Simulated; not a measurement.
# V4O8Li2, PBE +U: a self-consistent calculation at fixed positions

Program: an electronic-structure code (development build), plane waves with its own PAW datasets. The cell matches entry 1101077 of the Crystallography Open Database, at 1.041 times its volume per atom.

## Input

Lengths are in Å, energies in eV and positions fractional. Keys for the starting density, mixing and convergence are left out.

```yaml
crystal:
  lattice:
    - [0.0, 4.17721908, 4.17721908]
    - [4.17721908, 0.0, 4.17721908]
    - [4.17721908, 4.17721908, 0.0]
  atoms:
    - { symbol: V, position: [0.5, 0.5, 0.5], spin: 2.0 }
    - { symbol: V, position: [0.0, 0.5, 0.5], spin: -2.0 }
    - { symbol: V, position: [0.5, 0.5, 0.0], spin: 2.0 }
    - { symbol: V, position: [0.5, 0.0, 0.5], spin: -2.0 }
    - { symbol: O, position: [0.26147, 0.26147, 0.26147] }
    - { symbol: O, position: [0.28441, 0.73853, 0.73853] }
    - { symbol: O, position: [0.26147, 0.26147, 0.71559] }
    - { symbol: O, position: [0.73853, 0.28441, 0.73853] }
    - { symbol: O, position: [0.71559, 0.26147, 0.26147] }
    - { symbol: O, position: [0.73853, 0.73853, 0.73853] }
    - { symbol: O, position: [0.26147, 0.71559, 0.26147] }
    - { symbol: O, position: [0.73853, 0.73853, 0.28441] }
    - { symbol: Li, position: [0.125, 0.125, 0.125] }
    - { symbol: Li, position: [0.875, 0.875, 0.875] }
kpoints:
  mp_grid: { grid: [4, 4, 4], shift: [0.0, 0.0, 0.0] }
magnetization:
  spin_polarized: true
scf:
  occupations: { method: fermi_dirac }
hamiltonian:
  pseudopotentials: { kind: paw }
  xc: pbe
  hubbard:
    projectors: all-electron-ortho-atomic
    sites: [{ species: V, l: d, u_eff: 5.47 }]
basis:
  ecutwfc: 420
```

## Result

- Free energy: -16594.7947 eV per cell, -1185.3425 eV per atom (its zero depends on the PAW datasets)
- Energy extrapolated to zero smearing: -16594.7946 eV per cell
- Valence electrons: 106
- k-points at the start of the run: 36 (the crystal's symmetry wasn't imposed)
- Spin: collinear
- Total spin moment of the cell: about 0.0 μB

Electrons near each atom are the smooth valence density's integral over a sphere (radii in Å: V 1.40, O 0.95, Li 1.40). The spheres may overlap, only waves up to 11 Å⁻¹ are summed, and the values aren't ionic charges. The spin moments are the program's own, from other spheres that don't overlap.

| Atom | Electrons | Spin moment, μB |
|---|---|---|
| V 1 | 12.80 | 0.87 |
| V 2 | 12.80 | -0.87 |
| V 3 | 12.93 | 1.53 |
| V 4 | 12.93 | -1.53 |
| O 5 | 5.77 | 0.03 |
| O 6 | 5.77 | -0.03 |
| O 7 | 5.76 | -0.01 |
| O 8 | 5.76 | 0.01 |
| O 9 | 5.77 | -0.03 |
| O 10 | 5.77 | 0.03 |
| O 11 | 5.76 | 0.01 |
| O 12 | 5.76 | -0.01 |
| Li 13 | 3.49 | 0.00 |
| Li 14 | 3.49 | 0.00 |

Long-wave Fourier components of the smooth valence density, as its integral over the cell times exp(-iG·r), in electrons:

| h k l | d, Å | Re | Im |
|---|---|---|---|
| 0 0 1 | 4.823 | -22.2 | 0.00 |
| 0 1 0 | 4.823 | -22.2 | 0.00 |
| 1 0 0 | 4.823 | -22.3 | 0.00 |
| 1 1 1 | 4.823 | 22.3 | 0.00 |
| 0 1 1 | 4.177 | -0.22 | 0.00 |
| 0 1 -1 | 2.954 | 4.19 | 0.00 |
| 1 0 -1 | 2.954 | 4.56 | 0.00 |
| 1 1 2 | 2.954 | -4.56 | 0.00 |
| 1 2 1 | 2.954 | -4.56 | 0.00 |
| 1 -1 0 | 2.954 | 4.56 | 0.00 |
| 2 1 1 | 2.954 | -4.80 | 0.00 |
| 0 1 2 | 2.519 | -15.4 | 0.00 |
| 0 2 1 | 2.519 | -15.4 | 0.00 |
| 1 0 2 | 2.519 | -15.8 | 0.00 |

This state isn't known to be the ground state.
